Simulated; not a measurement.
# Ag4Lu, a composed functional: a self-consistent calculation at fixed positions

Program: an electronic-structure code (development build), plane waves with its own PAW datasets. The cell matches entry 2105365 of the Crystallography Open Database, at 0.972 times its volume per atom.

## Input

Lengths are in Å, energies in eV and positions fractional. Keys for the starting density, mixing and convergence are left out.

```yaml
crystal:
  lattice:
    - [0.0, 0.0, 4.119524]
    - [3.303862, -3.303862, 2.059762]
    - [3.303862, 3.303862, -2.059762]
  atoms:
    - { symbol: Ag, position: [0.4, 0.8, 0.6] }
    - { symbol: Ag, position: [0.2, 0.4, 0.8] }
    - { symbol: Ag, position: [0.6, 0.2, 0.4] }
    - { symbol: Ag, position: [0.8, 0.6, 0.2] }
    - { symbol: Lu, position: [0.0, 0.0, 0.0] }
kpoints:
  mp_grid: { grid: [5, 4, 4], shift: [0.5, 0.0, 0.0] }
magnetization:
  spin_polarized: false
scf:
  occupations: { method: fermi_dirac }
  lower_state_search: "off"
hamiltonian:
  pseudopotentials: { kind: paw }
  xc: { exchange: { rpbe: 0.77, slater: 0.23 }, correlation: lda }
basis:
  ecutwfc: 420
```

## Result

- Free energy: -45179.8982 eV per cell, -9035.9796 eV per atom (its zero depends on the PAW datasets)
- Energy extrapolated to zero smearing: -45179.8662 eV per cell
- Valence electrons: 101
- k-points at the start of the run: 42
- Spin: not polarised

Electrons near each atom are the smooth valence density's integral over a sphere (radii in Å: Ag 1.40, Lu 1.40). The spheres may overlap, only waves up to 11 Å⁻¹ are summed, and the values aren't ionic charges.

| Atom | Electrons |
|---|---|
| Ag 1 | 18.20 |
| Ag 2 | 18.20 |
| Ag 3 | 18.20 |
| Ag 4 | 18.20 |
| Lu 5 | 22.98 |

Long-wave Fourier components of the smooth valence density, as its integral over the cell times exp(-iG·r), in electrons:

| h k l | d, Å | Re | Im |
|---|---|---|---|
| 0 0 1 | 4.672 | 5.02 | 0.00 |
| 0 1 0 | 4.672 | 5.02 | 0.00 |
| 1 0 0 | 3.496 | 4.61 | 0.00 |
| 1 0 -1 | 3.496 | 4.61 | 0.00 |
| 1 1 0 | 3.496 | 4.61 | 0.00 |
| 1 1 -1 | 3.496 | 4.62 | 0.00 |
| 0 1 1 | 3.304 | 4.56 | 0.00 |
| 0 1 -1 | 3.304 | 4.56 | 0.00 |
| 1 0 1 | 2.401 | 56.3 | 0.00 |
| 1 0 -2 | 2.401 | 4.43 | 0.00 |
| 1 1 1 | 2.401 | 4.43 | 0.00 |
| 1 1 -2 | 2.401 | 56.3 | 0.00 |
| 1 2 0 | 2.401 | 56.3 | 0.00 |
| 1 2 -1 | 2.401 | 4.43 | 0.00 |

This state isn't known to be the ground state.
